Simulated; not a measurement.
# Ta2S4Sn2, PBE: a self-consistent calculation at fixed positions

Program: an electronic-structure code (development build), plane waves with its own PAW datasets. The cell matches entry 1537225 of the Crystallography Open Database, at 0.992 times its volume per atom.

## Input

Lengths are in Å, energies in eV and positions fractional. Keys for the starting density, mixing and convergence are left out.

```yaml
crystal:
  lattice:
    - [1.64812, 2.854623, 0.0]
    - [-1.64812, 2.854623, 0.0]
    - [0.0, 0.0, 17.384605]
  atoms:
    - { symbol: Ta, position: [0.3333, 0.3334, 0.25] }
    - { symbol: Ta, position: [0.6666, 0.6667, 0.75] }
    - { symbol: S, position: [0.0, 0.0, 0.1606] }
    - { symbol: S, position: [0.0, 0.0, 0.6606] }
    - { symbol: S, position: [0.0, 0.0, 0.3394] }
    - { symbol: S, position: [0.0, 0.0, 0.8394] }
    - { symbol: Sn, position: [0.0, 0.0, 0.0] }
    - { symbol: Sn, position: [0.0, 0.0, 0.5] }
kpoints:
  mp_grid: { grid: [6, 6, 1], shift: [0.0, 0.0, 0.5] }
magnetization:
  spin_polarized: false
scf:
  occupations: { method: fermi_dirac }
  lower_state_search: "off"
hamiltonian:
  pseudopotentials: { kind: paw }
  xc: pbe
basis:
  ecutwfc: 420
```

## Result

- Free energy: -35528.1309 eV per cell, -4441.0164 eV per atom (its zero depends on the PAW datasets)
- Energy extrapolated to zero smearing: -35528.0757 eV per cell
- Valence electrons: 78
- k-points at the start of the run: 13
- Spin: not polarised

Electrons near each atom are the smooth valence density's integral over a sphere (radii in Å: Ta 1.40, S 1.32, Sn 1.40). The spheres may overlap, only waves up to 11 Å⁻¹ are summed, and the values aren't ionic charges.

| Atom | Electrons |
|---|---|
| Ta 1 | 11.44 |
| Ta 2 | 11.44 |
| S 3 | 5.57 |
| S 4 | 5.57 |
| S 5 | 5.57 |
| S 6 | 5.57 |
| Sn 7 | 12.10 |
| Sn 8 | 12.10 |

Long-wave Fourier components of the smooth valence density, as its integral over the cell times exp(-iG·r), in electrons:

| h k l | d, Å | Re | Im |
|---|---|---|---|
| 0 0 2 | 8.692 | -7.31 | 0.00 |
| 0 0 4 | 4.346 | 28.9 | 0.00 |
| 0 0 6 | 2.897 | 13.1 | 0.00 |
| 0 1 0 | 2.855 | 18.9 | 0.00 |
| 1 0 0 | 2.855 | 18.9 | 0.00 |
| 1 1 0 | 2.855 | 18.9 | 0.00 |
| 0 1 1 | 2.817 | -10.5 | 0.00 |
| 0 1 -1 | 2.817 | 10.5 | 0.00 |
| 1 0 1 | 2.817 | -10.5 | 0.00 |
| 1 0 -1 | 2.817 | 10.5 | 0.00 |
| 1 1 1 | 2.817 | 10.5 | 0.00 |
| 1 1 -1 | 2.817 | -10.5 | 0.00 |
| 0 1 2 | 2.712 | 16.8 | 0.00 |
| 0 1 -2 | 2.712 | 16.8 | 0.00 |

This state isn't known to be the ground state.
